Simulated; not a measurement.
# Si4Ce4, a composed functional: a self-consistent calculation at fixed positions

Program: an electronic-structure code (development build), plane waves with its own PAW datasets. The cell is disordered. It was generated, and needn't be a real material.

## Input

Lengths are in Å, energies in eV and positions fractional. Keys for the starting density, mixing and convergence are left out.

```yaml
crystal:
  lattice:
    - [6.042181, 0.562496, 0.301008]
    - [0.168098, 5.283513, 0.48571]
    - [-2.180259, 0.370326, 6.943609]
  atoms:
    - { symbol: Si, position: [0.565057, 0.644725, 0.130511] }
    - { symbol: Si, position: [0.2209, 0.485336, 0.967667] }
    - { symbol: Si, position: [0.955672, 0.83587, 0.742028] }
    - { symbol: Si, position: [0.299565, 0.034552, 0.927685] }
    - { symbol: Ce, position: [0.499198, 0.67153, 0.709356] }
    - { symbol: Ce, position: [0.530207, 0.123602, 0.318167] }
    - { symbol: Ce, position: [0.015266, 0.365264, 0.564968] }
    - { symbol: Ce, position: [0.022242, 0.852575, 0.186957] }
kpoints:
  mp_grid: { grid: [3, 4, 3], shift: [0.0, 0.0, 0.5] }
magnetization:
  spin_polarized: false
scf:
  occupations: { method: methfessel_paxton, width: 0.0833 }
  lower_state_search: standard
hamiltonian:
  pseudopotentials: { kind: paw }
  xc: { exchange: r2scan, correlation: pbe }
basis:
  ecutwfc: 500
```

## Result

- Free energy: -28911.7656 eV per cell, -3613.9707 eV per atom (its zero depends on the PAW datasets)
- Energy extrapolated to zero smearing: -28911.7666 eV per cell
- Valence electrons: 64
- k-points at the start of the run: 19
- Spin: not polarised

Electrons near each atom are the smooth valence density's integral over a sphere (radii in Å: Si 1.40, Ce 1.40). The spheres may overlap, only waves up to 11 Å⁻¹ are summed, and the values aren't ionic charges.

| Atom | Electrons |
|---|---|
| Si 1 | 3.36 |
| Si 2 | 3.50 |
| Si 3 | 3.33 |
| Si 4 | 3.45 |
| Ce 5 | 9.31 |
| Ce 6 | 9.36 |
| Ce 7 | 9.34 |
| Ce 8 | 9.30 |

Long-wave Fourier components of the smooth valence density, as its integral over the cell times exp(-iG·r), in electrons:

| h k l | d, Å | Re | Im |
|---|---|---|---|
| 0 0 1 | 6.966 | -3.67 | -1.65 |
| 1 0 0 | 5.808 | -0.23 | -4.23 |
| 1 0 -1 | 5.193 | -3.43 | -3.70 |
| 0 1 0 | 5.191 | 1.19 | 5.60 |
| 0 1 1 | 4.540 | -0.18 | -3.06 |
| 1 1 0 | 4.236 | -1.55 | 0.01 |
| 1 0 1 | 3.971 | 1.06 | -4.00 |
| 0 1 -1 | 3.866 | 6.45 | 17.3 |
| 1 1 -1 | 3.717 | -7.37 | 3.98 |
| 1 -1 -1 | 3.627 | 19.0 | -8.87 |
| 1 -1 0 | 3.586 | -0.35 | 1.20 |
| 1 1 1 | 3.528 | 17.1 | 3.38 |
| 0 0 2 | 3.483 | -8.12 | -6.60 |
| 1 0 -2 | 3.415 | 6.44 | 5.30 |

This state isn't known to be the ground state.
